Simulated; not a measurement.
# S2Au4, PBE: a self-consistent calculation at fixed positions

Program: an electronic-structure code (development build), plane waves with its own PAW datasets. The cell is strained, with displaced atoms. It was generated, and needn't be a real material.

## Input

Lengths are in Å, energies in eV and positions fractional. Keys for the starting density, mixing and convergence are left out.

```yaml
crystal:
  lattice:
    - [5.006915, 0.007998, -0.020629]
    - [0.007998, 5.005117, -0.025904]
    - [-0.020629, -0.025904, 4.968301]
  atoms:
    - { symbol: S, position: [0.040895, 0.004924, 0.013479] }
    - { symbol: S, position: [0.511306, 0.563164, 0.532153] }
    - { symbol: Au, position: [0.308644, 0.27139, 0.244357] }
    - { symbol: Au, position: [0.28279, 0.769333, 0.767251] }
    - { symbol: Au, position: [0.69607, 0.744456, 0.213422] }
    - { symbol: Au, position: [0.746909, 0.226764, 0.758782] }
kpoints:
  mp_grid: { grid: [4, 4, 4], shift: [0.0, 0.0, 0.0] }
magnetization:
  spin_polarized: false
scf:
  occupations: { method: fermi_dirac }
  lower_state_search: "off"
hamiltonian:
  pseudopotentials: { kind: paw }
  xc: pbe
basis:
  ecutwfc: 420
```

## Result

- Free energy: -54398.5535 eV per cell, -9066.4256 eV per atom (its zero depends on the PAW datasets)
- Energy extrapolated to zero smearing: -54398.5509 eV per cell
- Valence electrons: 88
- k-points at the start of the run: 36
- Spin: not polarised

Electrons near each atom are the smooth valence density's integral over a sphere (radii in Å: S 1.32, Au 1.40). The spheres may overlap, only waves up to 11 Å⁻¹ are summed, and the values aren't ionic charges.

| Atom | Electrons |
|---|---|
| S 1 | 6.16 |
| S 2 | 6.80 |
| Au 3 | 18.05 |
| Au 4 | 18.62 |
| Au 5 | 18.13 |
| Au 6 | 17.97 |

Long-wave Fourier components of the smooth valence density, as the integral over the cell of the density times exp(-iG·r), in electrons:

| h k l | d, Å | Re | Im |
|---|---|---|---|
| 1 0 0 | 5.007 | -14.5 | -0.31 |
| 0 1 0 | 5.005 | 1.86 | 1.69 |
| 0 0 1 | 4.968 | 6.73 | 0.80 |
| 1 1 0 | 3.545 | 7.65 | -2.94 |
| 0 1 -1 | 3.544 | 6.68 | -3.00 |
| 1 0 -1 | 3.541 | 5.45 | -4.53 |
| 1 -1 0 | 3.534 | 5.39 | 4.02 |
| 1 0 1 | 3.512 | 4.06 | 5.86 |
| 0 1 1 | 3.508 | 5.74 | 6.71 |
| 1 1 -1 | 2.904 | -4.09 | -43.0 |
| 1 -1 1 | 2.882 | -0.86 | -44.0 |
| 1 -1 -1 | 2.878 | 2.96 | 43.1 |
| 1 1 1 | 2.868 | 2.64 | 41.2 |
| 2 0 0 | 2.503 | -30.1 | 2.84 |

This state isn't known to be the ground state.
